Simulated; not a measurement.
# Re4N7, r2SCAN: a self-consistent calculation at fixed positions

Program: an electronic-structure code (development build), plane waves with its own PAW datasets. The cell is a crystal's, with a point defect. It was generated, and needn't be a real material.

## Input

Lengths are in Å, energies in eV and positions fractional. Keys for the starting density, mixing and convergence are left out.

```yaml
crystal:
  lattice:
    - [3.637314, -0.011148, 0.03496]
    - [-0.019701, 6.523144, 0.021367]
    - [-1.773394, 0.020927, 4.529495]
  atoms:
    - { symbol: Re, position: [0.354986, 0.352024, 0.174423] }
    - { symbol: Re, position: [0.628284, 0.829469, 0.301126] }
    - { symbol: Re, position: [0.670644, 0.660341, 0.827413] }
    - { symbol: Re, position: [0.371971, 0.148397, 0.696549] }
    - { symbol: "N", position: [0.196414, 0.043377, 0.046263] }
    - { symbol: "N", position: [0.799869, 0.524727, 0.479717] }
    - { symbol: "N", position: [0.828382, 0.945143, 0.969007] }
    - { symbol: "N", position: [0.172822, 0.468549, 0.507768] }
    - { symbol: "N", position: [0.252195, 0.635894, 0.992214] }
    - { symbol: "N", position: [0.768169, 0.366578, 0.966031] }
    - { symbol: "N", position: [0.256258, 0.881424, 0.518414] }
kpoints:
  mp_grid: { grid: [5, 3, 4], shift: [0.0, 0.5, 0.0] }
magnetization:
  spin_polarized: false
scf:
  occupations: { method: fermi_dirac }
  lower_state_search: "off"
hamiltonian:
  pseudopotentials: { kind: paw }
  xc: r2scan
basis:
  ecutwfc: 500
```

## Result

- Free energy: -46212.5996 eV per cell, -4201.1454 eV per atom (its zero depends on the PAW datasets)
- Energy extrapolated to zero smearing: -46212.5402 eV per cell
- Valence electrons: 95
- k-points at the start of the run: 31
- Spin: not polarised

Electrons near each atom are the smooth valence density's integral over a sphere (radii in Å: Re 1.40, N 1.02). The spheres may overlap, only waves up to 11 Å⁻¹ are summed, and the values aren't ionic charges.

| Atom | Electrons |
|---|---|
| Re 1 | 14.20 |
| Re 2 | 14.12 |
| Re 3 | 14.49 |
| Re 4 | 13.94 |
| N 5 | 5.24 |
| N 6 | 5.35 |
| N 7 | 5.32 |
| N 8 | 5.25 |
| N 9 | 5.28 |
| N 10 | 5.14 |
| N 11 | 5.10 |

Long-wave Fourier components of the smooth valence density, as the integral over the cell of the density times exp(-iG·r), in electrons:

| h k l | d, Å | Re | Im |
|---|---|---|---|
| 0 1 0 | 6.523 | -3.74 | 4.80 |
| 0 0 1 | 4.546 | 7.02 | 0.78 |
| 0 1 1 | 3.742 | -0.95 | -0.64 |
| 0 1 -1 | 3.718 | -3.14 | -3.16 |
| 1 0 0 | 3.400 | -17.0 | -2.89 |
| 1 0 -1 | 3.354 | 2.25 | 2.52 |
| 0 2 0 | 3.261 | -2.09 | 3.70 |
| 1 -1 0 | 3.019 | 15.5 | -3.62 |
| 1 1 0 | 3.011 | -18.2 | -3.67 |
| 1 -1 -1 | 2.993 | -5.07 | 4.45 |
| 1 1 -1 | 2.973 | 0.12 | 3.93 |
| 0 2 1 | 2.659 | 19.6 | -2.21 |
| 0 2 -1 | 2.642 | -24.1 | -2.64 |
| 1 -2 0 | 2.357 | 11.3 | -2.65 |

This state isn't known to be the ground state.
